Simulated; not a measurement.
# In2Sm2Ag4, PBE: a self-consistent calculation at fixed positions

Program: an electronic-structure code (development build), plane waves with its own PAW datasets. The cell is strained, with displaced atoms. It was generated, and needn't be a real material.

## Input

Lengths are in Å, energies in eV and positions fractional. Keys for the starting density, mixing and convergence are left out.

```yaml
crystal:
  lattice:
    - [-3.561109, 0.042414, 3.556862]
    - [3.584515, -0.027329, 3.580269]
    - [-0.069742, 7.369335, 0.015085]
  atoms:
    - { symbol: In, position: [0.008705, 0.976888, 0.976601] }
    - { symbol: In, position: [0.466601, 0.545111, 0.510214] }
    - { symbol: Sm, position: [0.940904, 0.960921, 0.490217] }
    - { symbol: Sm, position: [0.466342, 0.535081, 0.000937] }
    - { symbol: Ag, position: [0.974819, 0.499748, 0.254442] }
    - { symbol: Ag, position: [0.49105, 0.969771, 0.763331] }
    - { symbol: Ag, position: [0.990368, 0.51727, 0.758261] }
    - { symbol: Ag, position: [0.516964, 0.954382, 0.256666] }
kpoints:
  mp_grid: { grid: [4, 4, 3], shift: [0.0, 0.0, 0.5] }
magnetization:
  spin_polarized: false
scf:
  occupations: { method: fermi_dirac }
  lower_state_search: "off"
hamiltonian:
  pseudopotentials: { kind: paw }
  xc: pbe
basis:
  ecutwfc: 420
```

## Result

- Free energy: -58039.4400 eV per cell, -7254.9300 eV per atom (its zero depends on the PAW datasets)
- Energy extrapolated to zero smearing: -58038.6009 eV per cell
- Valence electrons: 134
- k-points at the start of the run: 26
- Spin: not polarised

Electrons near each atom are the smooth valence density's integral over a sphere (radii in Å: In 1.40, Sm 1.40, Ag 1.40). The spheres may overlap, only waves up to 11 Å⁻¹ are summed, and the values aren't ionic charges.

| Atom | Electrons |
|---|---|
| In 1 | 11.43 |
| In 2 | 11.45 |
| Sm 3 | 13.73 |
| Sm 4 | 13.73 |
| Ag 5 | 18.05 |
| Ag 6 | 18.11 |
| Ag 7 | 18.08 |
| Ag 8 | 18.11 |

Long-wave Fourier components of the smooth valence density, as its integral over the cell times exp(-iG·r), in electrons:

| h k l | d, Å | Re | Im |
|---|---|---|---|
| 0 0 1 | 7.368 | 1.09 | 1.45 |
| 0 1 0 | 5.066 | -0.65 | 19.7 |
| 1 0 0 | 5.033 | -0.46 | 3.52 |
| 0 1 -1 | 4.195 | -2.53 | -2.03 |
| 1 0 1 | 4.188 | 1.55 | -4.80 |
| 0 1 1 | 4.154 | -3.35 | -0.81 |
| 1 0 -1 | 4.124 | -7.17 | -5.42 |
| 0 0 2 | 3.684 | -19.3 | 8.48 |
| 1 -1 0 | 3.572 | -19.7 | 10.6 |
| 1 1 0 | 3.568 | -20.1 | -1.65 |
| 1 -1 1 | 3.239 | 2.61 | -2.61 |
| 1 1 1 | 3.217 | -0.82 | -2.95 |
| 1 1 -1 | 3.206 | 2.44 | -5.43 |
| 1 -1 -1 | 3.190 | -4.48 | -2.91 |

This state isn't known to be the ground state.
